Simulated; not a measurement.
# Cd2CaSb2, r2SCAN: a self-consistent calculation at fixed positions

Program: an electronic-structure code (development build), plane waves with its own PAW datasets. The cell is a known structure type with other elements put in, then strained and with its atoms displaced. It was generated, and needn't be a real material.

## Input

Lengths are in Å, energies in eV and positions fractional. Keys for the starting density, mixing and convergence are left out.

```yaml
crystal:
  lattice:
    - [4.741252, 0.085219, 0.133119]
    - [-2.296825, 4.086096, 0.01123]
    - [0.223734, 0.150967, 7.769778]
  atoms:
    - { symbol: Cd, position: [0.354532, 0.67862, 0.633437] }
    - { symbol: Cd, position: [0.778501, 0.379882, 0.34946] }
    - { symbol: Ca, position: [0.025023, 0.006847, 0.971274] }
    - { symbol: Sb, position: [0.39961, 0.713474, 0.220544] }
    - { symbol: Sb, position: [0.704321, 0.302329, 0.777753] }
kpoints:
  mp_grid: { grid: [4, 5, 3], shift: [0.0, 0.5, 0.5] }
magnetization:
  spin_polarized: false
scf:
  occupations: { method: cold, width: 0.0457 }
  lower_state_search: "off"
hamiltonian:
  pseudopotentials: { kind: paw }
  xc: r2scan
basis:
  ecutwfc: 500
```

## Result

- Free energy: -31358.6894 eV per cell, -6271.7379 eV per atom (its zero depends on the PAW datasets)
- Energy extrapolated to zero smearing: -31358.6894 eV per cell
- Valence electrons: 80
- k-points at the start of the run: 31
- Spin: not polarised

Electrons near each atom are the smooth valence density's integral over a sphere (radii in Å: Cd 1.40, Ca 1.40, Sb 1.40). The spheres may overlap, only waves up to 11 Å⁻¹ are summed, and the values aren't ionic charges.

| Atom | Electrons |
|---|---|
| Cd 1 | 18.62 |
| Cd 2 | 18.64 |
| Ca 3 | 8.39 |
| Sb 4 | 13.18 |
| Sb 5 | 13.22 |

Long-wave Fourier components of the smooth valence density, as its integral over the cell times exp(-iG·r), in electrons:

| h k l | d, Å | Re | Im |
|---|---|---|---|
| 0 0 1 | 7.756 | -9.77 | 0.34 |
| 1 0 0 | 4.168 | -12.3 | 6.15 |
| 0 1 0 | 4.125 | -17.7 | 3.41 |
| 1 -1 0 | 4.046 | -26.2 | 7.71 |
| 0 0 2 | 3.878 | -20.4 | 1.47 |
| 1 0 1 | 3.779 | 14.2 | -3.60 |
| 0 1 1 | 3.699 | 17.3 | 1.06 |
| 1 -1 1 | 3.632 | 13.6 | -2.15 |
| 0 1 -1 | 3.587 | 14.8 | -7.31 |
| 1 0 -1 | 3.572 | 3.28 | 1.52 |
| 1 -1 -1 | 3.545 | 17.4 | -5.29 |
| 1 0 2 | 2.940 | -13.2 | 7.05 |
| 0 1 2 | 2.879 | 39.2 | -0.51 |
| 1 -1 2 | 2.842 | 41.9 | -5.42 |

This state isn't known to be the ground state.
